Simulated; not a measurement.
# CaN6, a composed functional: a self-consistent calculation at fixed positions

Program: an electronic-structure code (development build), plane waves with its own PAW datasets. The system is an isolated atom, molecule or cluster in a periodic box.

## Input

Lengths are in Å, energies in eV and positions fractional. Keys for the starting density, mixing and convergence are left out.

```yaml
crystal:
  lattice:
    - [12.166818, 0.0, 0.0]
    - [0.0, 12.166818, 0.0]
    - [0.0, 0.0, 12.166818]
  atoms:
    - { symbol: Ca, position: [0.5, 0.5, 0.5] }
    - { symbol: "N", position: [0.692767802, 0.5, 0.5] }
    - { symbol: "N", position: [0.5, 0.692767802, 0.5] }
    - { symbol: "N", position: [0.307232198, 0.5, 0.5] }
    - { symbol: "N", position: [0.5, 0.307232198, 0.5] }
    - { symbol: "N", position: [0.5, 0.5, 0.692767802] }
    - { symbol: "N", position: [0.5, 0.5, 0.307232198] }
kpoints:
  mp_grid: { grid: [1, 1, 1], shift: [0, 0, 0] }
magnetization:
  spin_polarized: true
scf:
  occupations: { method: fermi_dirac, width: 0.0186 }
hamiltonian:
  pseudopotentials: { kind: paw }
  xc:
    exchange: pbe
    correlation: pbe
    exx: { coeff: 0.485, omega: 0.179 }
total_charge: -1
basis:
  ecutwfc: 420
```

## Result

- Free energy: -4098.0038 eV per cell, -585.4291 eV per atom (its zero depends on the PAW datasets)
- Valence electrons: 41
- Spin: collinear
- Total spin moment of the cell: about 5.0 μB

Electrons near each atom are the smooth valence density's integral over a sphere (radii in Å: Ca 1.40, N 1.02). The spheres may overlap, only waves up to 11 Å⁻¹ are summed, and the values aren't ionic charges. The spin moments are the program's own, from other spheres that don't overlap.

| Atom | Electrons | Spin moment, μB |
|---|---|---|
| Ca 1 | 8.66 | 0.01 |
| N 2 | 4.22 | -2.07 |
| N 3 | 4.24 | 2.02 |
| N 4 | 4.20 | 2.16 |
| N 5 | 4.24 | 2.02 |
| N 6 | 4.20 | 2.16 |
| N 7 | 4.22 | -2.07 |

Long-wave Fourier components of the smooth valence density, as its integral over the cell times exp(-iG·r), in electrons:

| h k l | d, Å | Re | Im |
|---|---|---|---|
| 0 0 1 | 12.167 | -33.0 | -0.04 |
| 0 1 0 | 12.167 | -32.9 | 0.00 |
| 1 0 0 | 12.167 | -33.0 | 0.04 |
| 0 1 1 | 8.603 | 25.4 | 0.03 |
| 0 1 -1 | 8.603 | 25.4 | -0.03 |
| 1 0 1 | 8.603 | 25.6 | 0.00 |
| 1 0 -1 | 8.603 | 25.5 | -0.09 |
| 1 1 0 | 8.603 | 25.4 | -0.03 |
| 1 -1 0 | 8.603 | 25.4 | -0.03 |
| 1 1 1 | 7.024 | -18.4 | 0.00 |
| 1 1 -1 | 7.024 | -18.4 | 0.07 |
| 1 -1 1 | 7.024 | -18.4 | 0.00 |
| 1 -1 -1 | 7.024 | -18.4 | 0.07 |
| 0 0 2 | 6.083 | 19.7 | 0.01 |

This state isn't known to be the ground state.
